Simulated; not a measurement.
# Te2Rh2, a composed functional: a self-consistent calculation at fixed positions

Program: an electronic-structure code (development build), plane waves with its own PAW datasets. The cell is a known structure type with other elements put in, at an estimated volume. It was generated, and needn't be a real material.

## Input

Lengths are in Å, energies in eV and positions fractional. Keys for the starting density, mixing and convergence are left out.

```yaml
crystal:
  lattice:
    - [4.14113741, 0.0, 0.0]
    - [-2.0705682, 3.58633295, 0.0]
    - [0.0, 0.0, 5.68239895]
  atoms:
    - { symbol: Te, position: [0.3333, 0.6667, 0.25] }
    - { symbol: Te, position: [0.6666, 0.3333, 0.75] }
    - { symbol: Rh, position: [0.0, 0.0, 0.0] }
    - { symbol: Rh, position: [0.0, 0.0, 0.5] }
kpoints:
  mp_grid: { grid: [5, 5, 3], shift: [0.0, 0.0, 0.0] }
magnetization:
  spin_polarized: false
scf:
  occupations: { method: fermi_dirac, width: 0.0145 }
  lower_state_search: "off"
hamiltonian:
  pseudopotentials: { kind: paw }
  xc: { exchange: slater, correlation: pbe }
basis:
  ecutwfc: 420
```

## Result

- Free energy: -25993.9168 eV per cell, -6498.4792 eV per atom (its zero depends on the PAW datasets)
- Energy extrapolated to zero smearing: -25993.9153 eV per cell
- Valence electrons: 66
- k-points at the start of the run: 18
- Spin: not polarised

Electrons near each atom are the smooth valence density's integral over a sphere (radii in Å: Te 1.40, Rh 1.40). The spheres may overlap, only waves up to 11 Å⁻¹ are summed, and the values aren't ionic charges.

| Atom | Electrons |
|---|---|
| Te 1 | 14.05 |
| Te 2 | 14.05 |
| Rh 3 | 16.22 |
| Rh 4 | 16.22 |

Long-wave Fourier components of the smooth valence density, as its integral over the cell times exp(-iG·r), in electrons:

| h k l | d, Å | Re | Im |
|---|---|---|---|
| 0 1 0 | 3.586 | 13.6 | 0.00 |
| 1 -1 0 | 3.586 | 13.6 | 0.00 |
| 1 0 0 | 3.586 | 13.6 | 0.00 |
| 0 1 1 | 3.033 | 16.2 | 0.00 |
| 0 1 -1 | 3.033 | -16.2 | 0.00 |
| 1 -1 1 | 3.033 | 16.2 | 0.01 |
| 1 -1 -1 | 3.033 | -16.2 | -0.01 |
| 1 0 1 | 3.033 | -16.2 | -0.01 |
| 1 0 -1 | 3.033 | 16.2 | 0.01 |
| 0 0 2 | 2.841 | 2.68 | 0.00 |
| 0 1 2 | 2.227 | 22.3 | 0.00 |
| 0 1 -2 | 2.227 | 22.3 | 0.00 |
| 1 -1 2 | 2.227 | 22.3 | 0.00 |
| 1 -1 -2 | 2.227 | 22.3 | 0.00 |

This state isn't known to be the ground state.
